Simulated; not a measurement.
# RbHgI3, PBEsol: a self-consistent calculation at fixed positions

Program: an electronic-structure code (development build), plane waves with its own PAW datasets. The cell is a known structure type with other elements put in, at an estimated volume, with no exact symmetry. It was generated, and needn't be a real material.

## Input

Lengths are in Å, energies in eV and positions fractional. Keys for the starting density, mixing and convergence are left out.

```yaml
crystal:
  lattice:
    - [5.40055779, 0.01022651, -0.04553243]
    - [0.01022651, 5.50778773, 0.04048943]
    - [-0.04553243, 0.04048943, 5.58836383]
  atoms:
    - { symbol: Rb, position: [0.999418, 0.998353, 0.940253] }
    - { symbol: Hg, position: [0.511502, 0.548085, 0.467944] }
    - { symbol: I, position: [0.970377, 0.480926, 0.520169] }
    - { symbol: I, position: [0.533884, 0.959264, 0.478882] }
    - { symbol: I, position: [0.463631, 0.485178, 0.995063] }
kpoints:
  mp_grid: { grid: [4, 3, 3], shift: [0.5, 0.0, 0.0] }
magnetization:
  spin_polarized: false
scf:
  occupations: { method: fermi_dirac }
  lower_state_search: "off"
hamiltonian:
  pseudopotentials: { kind: paw }
  xc: pbesol
basis:
  ecutwfc: 420
```

## Result

- Free energy: -39182.6688 eV per cell, -7836.5338 eV per atom (its zero depends on the PAW datasets)
- Energy extrapolated to zero smearing: -39182.6511 eV per cell
- Valence electrons: 80
- k-points at the start of the run: 18
- Spin: not polarised

Electrons near each atom are the smooth valence density's integral over a sphere (radii in Å: Rb 1.40, Hg 1.40, I 1.40). The spheres may overlap, only waves up to 11 Å⁻¹ are summed, and the values aren't ionic charges.

| Atom | Electrons |
|---|---|
| Rb 1 | 7.44 |
| Hg 2 | 19.07 |
| I 3 | 15.25 |
| I 4 | 15.42 |
| I 5 | 15.18 |

Long-wave Fourier components of the smooth valence density, as its integral over the cell times exp(-iG·r), in electrons:

| h k l | d, Å | Re | Im |
|---|---|---|---|
| 0 0 1 | 5.587 | -24.5 | -0.53 |
| 0 1 0 | 5.507 | -24.1 | 5.71 |
| 1 0 0 | 5.400 | -23.9 | 3.65 |
| 0 1 1 | 3.951 | 8.54 | -5.73 |
| 1 0 -1 | 3.916 | 7.17 | -16.4 |
| 0 1 -1 | 3.894 | 5.49 | -8.41 |
| 1 1 0 | 3.863 | 6.84 | -5.69 |
| 1 0 1 | 3.851 | 7.75 | -0.92 |
| 1 -1 0 | 3.848 | 8.74 | 9.67 |
| 1 -1 -1 | 3.202 | 21.0 | -4.95 |
| 1 1 -1 | 3.180 | 23.7 | 12.1 |
| 1 1 1 | 3.175 | 22.2 | 11.4 |
| 1 -1 1 | 3.137 | 23.2 | -6.19 |
| 0 0 2 | 2.794 | 41.3 | 7.87 |

This state isn't known to be the ground state.
